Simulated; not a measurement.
# O7Zn4Sr4, a composed functional: a self-consistent calculation at fixed positions

Program: an electronic-structure code (development build), plane waves with its own PAW datasets. The cell is a crystal's, with a point defect. It was generated, and needn't be a real material.

## Input

Lengths are in Å, energies in eV and positions fractional. Keys for the starting density, mixing and convergence are left out.

```yaml
crystal:
  lattice:
    - [3.472187, 0.001655, 0.001413]
    - [0.002884, 6.13927, 0.128326]
    - [0.004796, 0.24984, 11.598424]
  atoms:
    - { symbol: O, position: [0.266044, 0.25533, 0.456358] }
    - { symbol: O, position: [0.740306, 0.767768, 0.544496] }
    - { symbol: O, position: [0.270514, 0.750895, 0.034925] }
    - { symbol: Zn, position: [0.261752, 0.796024, 0.638443] }
    - { symbol: Zn, position: [0.762338, 0.685359, 0.134603] }
    - { symbol: Zn, position: [0.78046, 0.19789, 0.372992] }
    - { symbol: Zn, position: [0.224999, 0.290502, 0.871204] }
    - { symbol: O, position: [0.265503, 0.028594, 0.749299] }
    - { symbol: O, position: [0.747315, 0.455607, 0.242072] }
    - { symbol: O, position: [0.734602, 0.970373, 0.248935] }
    - { symbol: O, position: [0.241473, 0.556399, 0.746966] }
    - { symbol: Sr, position: [0.26687, 0.204323, 0.128813] }
    - { symbol: Sr, position: [0.763827, 0.301617, 0.623897] }
    - { symbol: Sr, position: [0.762701, 0.803338, 0.860017] }
    - { symbol: Sr, position: [0.261971, 0.689489, 0.36441] }
kpoints:
  mp_grid: { grid: [5, 3, 2], shift: [0.5, 0.0, 0.0] }
magnetization:
  spin_polarized: false
scf:
  occupations: { method: fermi_dirac }
  lower_state_search: "off"
hamiltonian:
  pseudopotentials: { kind: paw }
  xc: { exchange: r2scan, correlation: pbe }
basis:
  ecutwfc: 500
```

## Result

- Free energy: -31511.9351 eV per cell, -2100.7957 eV per atom (its zero depends on the PAW datasets)
- Energy extrapolated to zero smearing: -31511.9200 eV per cell
- Valence electrons: 130
- k-points at the start of the run: 16
- Spin: not polarised

Electrons near each atom are the smooth valence density's integral over a sphere (radii in Å: O 0.95, Zn 1.40, Sr 1.40). The spheres may overlap, only waves up to 11 Å⁻¹ are summed, and the values aren't ionic charges.

| Atom | Electrons |
|---|---|
| O 1 | 5.66 |
| O 2 | 5.63 |
| O 3 | 5.60 |
| Zn 4 | 11.84 |
| Zn 5 | 11.62 |
| Zn 6 | 11.47 |
| Zn 7 | 11.13 |
| O 8 | 5.69 |
| O 9 | 5.72 |
| O 10 | 5.66 |
| O 11 | 5.70 |
| Sr 12 | 8.02 |
| Sr 13 | 7.99 |
| Sr 14 | 8.06 |
| Sr 15 | 8.00 |

Long-wave Fourier components of the smooth valence density, as the integral over the cell of the density times exp(-iG·r), in electrons:

| h k l | d, Å | Re | Im |
|---|---|---|---|
| 0 0 1 | 11.591 | -5.65 | -0.92 |
| 0 1 0 | 6.135 | -0.15 | 5.46 |
| 0 0 2 | 5.795 | -14.4 | -3.22 |
| 0 1 1 | 5.520 | -6.82 | 7.34 |
| 0 1 -1 | 5.330 | 1.01 | 3.01 |
| 0 1 2 | 4.305 | 20.4 | 2.45 |
| 0 1 -2 | 4.126 | -20.9 | -1.24 |
| 0 0 3 | 3.864 | -3.84 | -3.69 |
| 1 0 0 | 3.472 | 0.93 | -5.04 |
| 0 1 3 | 3.334 | 1.62 | 5.13 |
| 1 0 1 | 3.327 | 27.0 | -4.80 |
| 1 0 -1 | 3.325 | -25.6 | -6.18 |
| 0 1 -3 | 3.208 | 5.42 | 4.94 |
| 0 2 0 | 3.067 | -39.8 | -1.68 |

This state isn't known to be the ground state.
